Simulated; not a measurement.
# Pd4As4Se4, PBEsol: a self-consistent calculation at fixed positions

Program: an electronic-structure code (development build), plane waves with its own PAW datasets. The cell is a slab in vacuum. It was generated, and needn't be a real material.

## Input

Lengths are in Å, energies in eV and positions fractional. Keys for the starting density, mixing and convergence are left out.

```yaml
crystal:
  lattice:
    - [5.950458, 0.0, 0.0]
    - [-0.22866, -6.054051, 0.0]
    - [0.0, 0.0, 18.912467]
  atoms:
    - { symbol: Pd, position: [0.033804, 0.048814, 0.234404] }
    - { symbol: Pd, position: [0.545331, 0.533825, 0.236716] }
    - { symbol: Pd, position: [0.504591, 0.021904, 0.080048] }
    - { symbol: Pd, position: [0.016307, 0.52272, 0.074726] }
    - { symbol: As, position: [0.634098, 0.63673, 0.113525] }
    - { symbol: As, position: [0.891579, 0.125319, 0.0461] }
    - { symbol: As, position: [0.13435, 0.423333, 0.199591] }
    - { symbol: As, position: [0.425772, 0.924948, 0.270577] }
    - { symbol: Se, position: [0.387386, 0.394899, 0.040554] }
    - { symbol: Se, position: [0.125977, 0.90121, 0.115492] }
    - { symbol: Se, position: [0.916429, 0.664235, 0.275453] }
    - { symbol: Se, position: [0.650002, 0.148455, 0.197611] }
kpoints:
  mp_grid: { grid: [3, 3, 1], shift: [0.5, 0.5, 0.0] }
magnetization:
  spin_polarized: false
scf:
  occupations: { method: gaussian, width: 0.1016 }
  lower_state_search: "off"
hamiltonian:
  pseudopotentials: { kind: paw }
  xc: pbesol
basis:
  ecutwfc: 420
```

## Result

- Free energy: -68576.3671 eV per cell, -5714.6973 eV per atom (its zero depends on the PAW datasets)
- Energy extrapolated to zero smearing: -68576.3371 eV per cell
- Valence electrons: 196
- k-points at the start of the run: 5
- Spin: not polarised

Electrons near each atom are the smooth valence density's integral over a sphere (radii in Å: Pd 1.40, As 1.40, Se 1.40). The spheres may overlap, only waves up to 11 Å⁻¹ are summed, and the values aren't ionic charges.

| Atom | Electrons |
|---|---|
| Pd 1 | 17.46 |
| Pd 2 | 17.40 |
| Pd 3 | 17.48 |
| Pd 4 | 17.43 |
| As 5 | 14.04 |
| As 6 | 14.00 |
| As 7 | 14.05 |
| As 8 | 13.96 |
| Se 9 | 15.06 |
| Se 10 | 15.22 |
| Se 11 | 15.06 |
| Se 12 | 15.20 |

Long-wave Fourier components of the smooth valence density, as the integral over the cell of the density times exp(-iG·r), in electrons:

| h k l | d, Å | Re | Im |
|---|---|---|---|
| 0 0 1 | 18.913 | 92.5 | -140 |
| 0 0 2 | 9.456 | -37.1 | -88.3 |
| 0 0 3 | 6.304 | -12.7 | -3.37 |
| 0 1 0 | 6.054 | 1.86 | -0.51 |
| 1 0 0 | 5.946 | 1.77 | 1.58 |
| 0 1 1 | 5.766 | 5.93 | -15.3 |
| 0 1 -1 | 5.766 | -8.20 | -8.78 |
| 1 0 1 | 5.673 | 3.16 | -3.51 |
| 1 0 -1 | 5.673 | -2.83 | -0.05 |
| 0 1 2 | 5.099 | -11.2 | -15.4 |
| 0 1 -2 | 5.099 | 3.55 | -13.4 |
| 1 0 2 | 5.034 | -1.63 | -5.25 |
| 1 0 -2 | 5.034 | -0.47 | -4.11 |
| 0 0 4 | 4.728 | 32.7 | -35.8 |

This state isn't known to be the ground state.
